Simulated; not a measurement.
# PuSn3, r2SCANh: a self-consistent calculation at fixed positions

Program: an electronic-structure code (development build), plane waves with its own PAW datasets. The cell matches entry 1537745 of the Crystallography Open Database, at 1.050 times its volume per atom.

## Input

Lengths are in Å, energies in eV and positions fractional. Keys for the starting density, mixing and convergence are left out.

```yaml
crystal:
  lattice:
    - [4.705398, 0.0, 0.0]
    - [0.0, 4.705398, 0.0]
    - [0.0, 0.0, 4.705398]
  atoms:
    - { symbol: Pu, position: [0.0, 0.0, 0.0], spin: 5.0 }
    - { symbol: Sn, position: [0.0, 0.5, 0.5] }
    - { symbol: Sn, position: [0.5, 0.0, 0.5] }
    - { symbol: Sn, position: [0.5, 0.5, 0.0] }
kpoints:
  mp_grid: { grid: [4, 4, 4], shift: [0, 0, 0] }
magnetization:
  spin_polarized: true
scf:
  occupations: { method: fermi_dirac, width: 0.0876 }
hamiltonian:
  pseudopotentials: { kind: paw }
  xc: r2scanh
basis:
  ecutwfc: 500
```

## Result

- Free energy: -33193.2444 eV per cell, -8298.3111 eV per atom (its zero depends on the PAW datasets)
- Energy extrapolated to zero smearing: -33193.2220 eV per cell
- Valence electrons: 58
- k-points at the start of the run: 10
- Spin: collinear
- Total spin moment of the cell: about 5.4 μB

Electrons near each atom are the smooth valence density's integral over a sphere (radii in Å: Pu 1.40, Sn 1.40). The spheres may overlap, only waves up to 11 Å⁻¹ are summed, and the values aren't ionic charges. The spin moments are the program's own, from other spheres that don't overlap.

| Atom | Electrons | Spin moment, μB |
|---|---|---|
| Pu 1 | 13.25 | 5.13 |
| Sn 2 | 12.23 | 0.03 |
| Sn 3 | 12.22 | -0.02 |
| Sn 4 | 12.22 | -0.02 |

Long-wave Fourier components of the smooth valence density, as the integral over the cell of the density times exp(-iG·r), in electrons:

| h k l | d, Å | Re | Im |
|---|---|---|---|
| 0 0 1 | 4.705 | 0.44 | 0.00 |
| 0 1 0 | 4.705 | 0.44 | 0.00 |
| 1 0 0 | 4.705 | 0.45 | 0.00 |
| 0 1 1 | 3.327 | -0.52 | 0.00 |
| 0 1 -1 | 3.327 | -0.52 | 0.00 |
| 1 0 1 | 3.327 | -0.52 | 0.00 |
| 1 0 -1 | 3.327 | -0.52 | 0.00 |
| 1 1 0 | 3.327 | -0.52 | 0.00 |
| 1 -1 0 | 3.327 | -0.52 | 0.00 |
| 1 1 1 | 2.717 | 28.7 | 0.00 |
| 1 1 -1 | 2.717 | 28.7 | 0.00 |
| 1 -1 1 | 2.717 | 28.7 | 0.00 |
| 1 -1 -1 | 2.717 | 28.7 | 0.00 |
| 0 0 2 | 2.353 | 24.2 | 0.00 |

This state isn't known to be the ground state. An open f shell has many self-consistent states, and a run often ends in a higher one.
